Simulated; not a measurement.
# Fe2Nb2O8, a composed functional: a self-consistent calculation at fixed positions

Program: an electronic-structure code (development build), plane waves with its own PAW datasets. The cell matches entry 2002235 of the Crystallography Open Database, at 0.973 times its volume per atom.

## Input

Lengths are in Å, energies in eV and positions fractional. Keys for the starting density, mixing and convergence are left out.

```yaml
crystal:
  lattice:
    - [4.946276, 0.0, 0.0]
    - [0.0, 5.555643, 0.0]
    - [-0.004815, 0.0, 4.594528]
  atoms:
    - { symbol: Fe, position: [0.25, 0.6687, 0.5] }
    - { symbol: Fe, position: [0.75, 0.3313, 0.5] }
    - { symbol: Nb, position: [0.25, 0.1824, 0.0] }
    - { symbol: Nb, position: [0.75, 0.8176, 0.0] }
    - { symbol: O, position: [0.919, 0.116, 0.767] }
    - { symbol: O, position: [0.581, 0.116, 0.233] }
    - { symbol: O, position: [0.081, 0.884, 0.233] }
    - { symbol: O, position: [0.419, 0.884, 0.767] }
    - { symbol: O, position: [0.418, 0.384, 0.738] }
    - { symbol: O, position: [0.082, 0.384, 0.262] }
    - { symbol: O, position: [0.582, 0.616, 0.262] }
    - { symbol: O, position: [0.918, 0.616, 0.738] }
kpoints:
  mp_grid: { grid: [4, 3, 4], shift: [0.5, 0.0, 0.5] }
magnetization:
  spin_polarized: false
scf:
  occupations: { method: fermi_dirac }
  lower_state_search: "off"
hamiltonian:
  pseudopotentials: { kind: paw }
  xc: { exchange: r2scan, correlation: pbe }
basis:
  ecutwfc: 500
```

## Result

- Free energy: -22650.3709 eV per cell, -1887.5309 eV per atom (its zero depends on the PAW datasets)
- Energy extrapolated to zero smearing: -22650.1933 eV per cell
- Valence electrons: 106
- k-points at the start of the run: 16
- Spin: not polarised

Electrons near each atom are the smooth valence density's integral over a sphere (radii in Å: Fe 1.40, Nb 1.40, O 0.95). The spheres may overlap, only waves up to 11 Å⁻¹ are summed, and the values aren't ionic charges.

| Atom | Electrons |
|---|---|
| Fe 1 | 16.14 |
| Fe 2 | 16.14 |
| Nb 3 | 12.18 |
| Nb 4 | 12.18 |
| O 5 | 5.80 |
| O 6 | 5.80 |
| O 7 | 5.80 |
| O 8 | 5.80 |
| O 9 | 5.81 |
| O 10 | 5.81 |
| O 11 | 5.81 |
| O 12 | 5.81 |

Long-wave Fourier components of the smooth valence density, as its integral over the cell times exp(-iG·r), in electrons:

| h k l | d, Å | Re | Im |
|---|---|---|---|
| 0 1 0 | 5.556 | -5.33 | 0.00 |
| 0 0 1 | 4.595 | -7.71 | 0.00 |
| 1 1 0 | 3.694 | 7.10 | 0.00 |
| 1 -1 0 | 3.694 | -7.10 | 0.00 |
| 0 1 1 | 3.541 | 20.8 | 0.00 |
| 0 1 -1 | 3.541 | 20.8 | 0.00 |
| 1 1 -1 | 2.880 | -29.6 | 0.00 |
| 1 -1 -1 | 2.880 | 29.6 | 0.00 |
| 1 1 1 | 2.878 | -29.6 | 0.00 |
| 1 -1 1 | 2.878 | 29.6 | 0.00 |
| 0 2 0 | 2.778 | -15.5 | 0.00 |
| 2 0 0 | 2.473 | -14.3 | 0.00 |
| 1 2 0 | 2.422 | -9.66 | 0.00 |
| 1 -2 0 | 2.422 | 9.66 | 0.00 |

This state isn't known to be the ground state.
